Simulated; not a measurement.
# Sn2Pb2Ag2, HSE06: a self-consistent calculation at fixed positions

Program: an electronic-structure code (development build), plane waves with its own PAW datasets. The cell is a known structure type with other elements put in, at an estimated volume. It was generated, and needn't be a real material.

## Input

Lengths are in Å, energies in eV and positions fractional. Keys for the starting density, mixing and convergence are left out.

```yaml
crystal:
  lattice:
    - [4.823098, 0.0, 0.0]
    - [-2.411549, 4.176928, 0.0]
    - [0.0, 0.0, 7.52549]
  atoms:
    - { symbol: Sn, position: [0.3333, 0.6667, 0.279] }
    - { symbol: Sn, position: [0.6666, 0.3333, 0.779] }
    - { symbol: Pb, position: [0.0, 0.0, 0.0] }
    - { symbol: Pb, position: [0.0, 0.0, 0.5] }
    - { symbol: Ag, position: [0.3333, 0.6667, 0.685] }
    - { symbol: Ag, position: [0.6666, 0.3333, 0.185] }
kpoints:
  mp_grid: { grid: [3, 3, 1], shift: [0, 0, 0] }
magnetization:
  spin_polarized: false
scf:
  occupations: { method: cold, width: 0.0521 }
hamiltonian:
  pseudopotentials: { kind: paw }
  xc: hse06
basis:
  ecutwfc: 420
```

## Result

The hybrid ran on the mesh above. Its free energy and density were then corrected to a 4×4×3 mesh, by adding the change that a PBE run showed between the two meshes.

- Free energy: -51063.7937 eV per cell, -8510.6323 eV per atom (its zero depends on the PAW datasets)
- Valence electrons: 94
- k-points at the start of the run: 4
- Spin: not polarised

Electrons near each atom are the smooth valence density's integral over a sphere (radii in Å: Sn 1.40, Pb 1.40, Ag 1.40). The spheres may overlap, only waves up to 11 Å⁻¹ are summed, and the values aren't ionic charges.

| Atom | Electrons |
|---|---|
| Sn 1 | 12.20 |
| Sn 2 | 12.20 |
| Pb 3 | 11.91 |
| Pb 4 | 11.91 |
| Ag 5 | 18.09 |
| Ag 6 | 18.09 |

Long-wave Fourier components of the smooth valence density, as its integral over the cell times exp(-iG·r), in electrons:

| h k l | d, Å | Re | Im |
|---|---|---|---|
| 0 1 0 | 4.177 | -5.94 | 0.00 |
| 1 0 0 | 4.177 | -5.95 | -0.01 |
| 1 -1 0 | 4.177 | -5.95 | -0.01 |
| 0 0 2 | 3.763 | -19.7 | -14.3 |
| 0 1 1 | 3.652 | -6.61 | -12.8 |
| 0 1 -1 | 3.652 | 6.61 | -12.8 |
| 1 0 1 | 3.652 | 6.60 | 12.8 |
| 1 0 -1 | 3.652 | -6.62 | 12.8 |
| 1 -1 1 | 3.652 | -6.60 | -12.8 |
| 1 -1 -1 | 3.652 | 6.62 | -12.8 |
| 0 1 2 | 2.796 | 29.1 | 6.03 |
| 0 1 -2 | 2.796 | 29.1 | -6.03 |
| 1 0 2 | 2.796 | 29.1 | 6.03 |
| 1 0 -2 | 2.796 | 29.1 | -6.02 |

This state isn't known to be the ground state.
